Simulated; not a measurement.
# Pr2Co2HC, r2SCAN with spin-orbit coupling: a self-consistent calculation at fixed positions

Program: an electronic-structure code (development build), plane waves with its own PAW datasets. The cell is a known structure type with other elements put in, then strained and with its atoms displaced. It was generated, and needn't be a real material.

## Input

Lengths are in Å, energies in eV and positions fractional. Keys for the starting density, mixing and convergence are left out.

```yaml
crystal:
  lattice:
    - [-2.033596, 3.007099, 4.356633]
    - [4.088559, -0.000246, 0.010146]
    - [2.033232, 3.016215, -4.363106]
  atoms:
    - { symbol: Pr, position: [0.147799, 0.682582, 0.794197], spin: 2, spin_axis: [0.35793, 0.53098, -0.76808] }
    - { symbol: Pr, position: [0.75797, 0.274215, 0.186023], spin: 2, spin_axis: [0.35793, 0.53098, -0.76808] }
    - { symbol: Co, position: [0.292473, 0.04648, 0.287949], spin: 3, spin_axis: [0.35793, 0.53098, -0.76808] }
    - { symbol: Co, position: [0.692044, 0.028944, 0.736292], spin: 3, spin_axis: [0.35793, 0.53098, -0.76808] }
    - { symbol: H, position: [0.492015, 0.435655, 0.499628] }
    - { symbol: C, position: [0.982011, 0.975839, 0.014684] }
kpoints:
  mp_grid: { grid: [4, 5, 4], shift: [0.5, 0.5, 0.5] }
magnetization:
  noncollinear: true
  spin_orbit: true
scf:
  occupations: { method: fermi_dirac }
hamiltonian:
  pseudopotentials: { kind: paw_fr }
  xc: r2scan
basis:
  ecutwfc: 500
```

## Result

- Free energy: -24393.9222 eV per cell, -4065.6537 eV per atom (its zero depends on the PAW datasets)
- Energy extrapolated to zero smearing: -24393.8297 eV per cell
- Valence electrons: 65
- k-points at the start of the run: 80
- Spin: spinor wavefunctions
- Total spin moment of the cell: about (1.2, 1.9, -2.7) μB

Electrons near each atom are the smooth valence density's integral over a sphere (radii in Å: Pr 1.40, Co 1.39, H 0.66, C 1.06). The spheres may overlap, only waves up to 11 Å⁻¹ are summed, and the values aren't ionic charges. The spin moments are the program's own, under a smooth weight round each atom that overlaps its neighbours', so an atom can show some of a neighbour's spin and they needn't add up to the total.

| Atom | Electrons | Spin moment (x, y, z), μB |
|---|---|---|
| Pr 1 | 10.47 | 0.74, 1.10, -1.59 |
| Pr 2 | 10.50 | 0.74, 1.09, -1.58 |
| Co 3 | 17.00 | -0.28, -0.41, 0.60 |
| Co 4 | 17.11 | -0.28, -0.42, 0.61 |
| H 5 | 0.53 | -0.01, -0.01, 0.02 |
| C 6 | 4.06 | -0.04, -0.07, 0.10 |

Long-wave Fourier components of the smooth valence density, as its integral over the cell times exp(-iG·r), in electrons:

| h k l | d, Å | Re | Im |
|---|---|---|---|
| 0 0 1 | 4.963 | 3.80 | 0.44 |
| 1 0 0 | 4.953 | -0.96 | 1.70 |
| 1 0 -1 | 4.365 | 20.2 | 1.28 |
| 0 1 0 | 3.710 | 25.0 | -6.96 |
| 1 -1 -1 | 3.696 | 22.4 | 9.62 |
| 1 -1 0 | 3.383 | -16.2 | -4.35 |
| 0 1 1 | 3.383 | -15.0 | -0.35 |
| 1 0 1 | 3.012 | -8.79 | 4.73 |
| 0 1 -1 | 2.681 | 7.84 | 1.67 |
| 1 1 0 | 2.678 | 1.16 | 5.59 |
| 1 -1 -2 | 2.670 | 8.30 | -0.21 |
| 2 -1 -1 | 2.667 | 0.37 | -0.92 |
| 1 0 -2 | 2.622 | -6.56 | -0.80 |
| 2 0 -1 | 2.618 | -15.8 | -5.23 |

This state isn't known to be the ground state. An open f shell has many self-consistent states, and a run often ends in a higher one.
